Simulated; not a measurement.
# YPd2Si2, r2SCAN: a self-consistent calculation at fixed positions

Program: an electronic-structure code (development build), plane waves with its own PAW datasets. The cell is a slab in vacuum. It was generated, and needn't be a real material.

## Input

Lengths are in Å, energies in eV and positions fractional. Keys for the starting density, mixing and convergence are left out.

```yaml
crystal:
  lattice:
    - [8.110525, 0.0, 0.0]
    - [-0.998497, -4.073378, 0.0]
    - [0.0, 0.0, 18.29396985]
  atoms:
    - { symbol: "Y", position: [0.210557, 0.128261, 0.48904511] }
    - { symbol: Pd, position: [0.825438, 0.921192, 0.53536602] }
    - { symbol: Pd, position: [0.601085, 0.283631, 0.46463398] }
    - { symbol: Si, position: [0.52916, 0.743968, 0.51400674] }
    - { symbol: Si, position: [0.89147, 0.491897, 0.48373385] }
kpoints:
  mp_grid: { grid: [3, 5, 1], shift: [0.5, 0.5, 0.0] }
magnetization:
  spin_polarized: false
scf:
  occupations: { method: fermi_dirac }
  lower_state_search: "off"
hamiltonian:
  pseudopotentials: { kind: paw }
  xc: r2scan
efield:
  axis: 3
  dipole_correction: true
  amplitude: 0.002
basis:
  ecutwfc: 500
```

## Result

- Free energy: -19107.3066 eV per cell, -3821.4613 eV per atom (its zero depends on the PAW datasets)
- Energy extrapolated to zero smearing: -19107.2385 eV per cell
- Valence electrons: 55
- k-points at the start of the run: 8
- Spin: not polarised

Electrons near each atom are the smooth valence density's integral over a sphere (radii in Å: Y 1.40, Pd 1.40, Si 1.40). The spheres may overlap, only waves up to 11 Å⁻¹ are summed, and the values aren't ionic charges.

| Atom | Electrons |
|---|---|
| Y 1 | 8.61 |
| Pd 2 | 17.45 |
| Pd 3 | 17.46 |
| Si 4 | 3.38 |
| Si 5 | 3.48 |

Long-wave Fourier components of the smooth valence density, as its integral over the cell times exp(-iG·r), in electrons:

| h k l | d, Å | Re | Im |
|---|---|---|---|
| 0 0 1 | 18.294 | -53.0 | -0.78 |
| 0 0 2 | 9.147 | 47.5 | 1.44 |
| 1 0 0 | 7.877 | -4.27 | 18.6 |
| 1 0 1 | 7.235 | 2.57 | -13.8 |
| 1 0 -1 | 7.235 | 5.59 | -21.8 |
| 0 0 3 | 6.098 | -39.4 | -1.91 |
| 1 0 2 | 5.969 | -0.67 | 7.95 |
| 1 0 -2 | 5.969 | -6.39 | 22.9 |
| 1 0 3 | 4.822 | -1.21 | -1.77 |
| 1 0 -3 | 4.822 | 6.65 | -22.2 |
| 0 0 4 | 4.574 | 30.2 | 2.20 |
| 0 1 0 | 4.073 | 11.9 | -9.95 |
| 1 -1 0 | 4.031 | 10.4 | -7.38 |
| 0 1 1 | 3.976 | -16.5 | 12.9 |

This state isn't known to be the ground state.
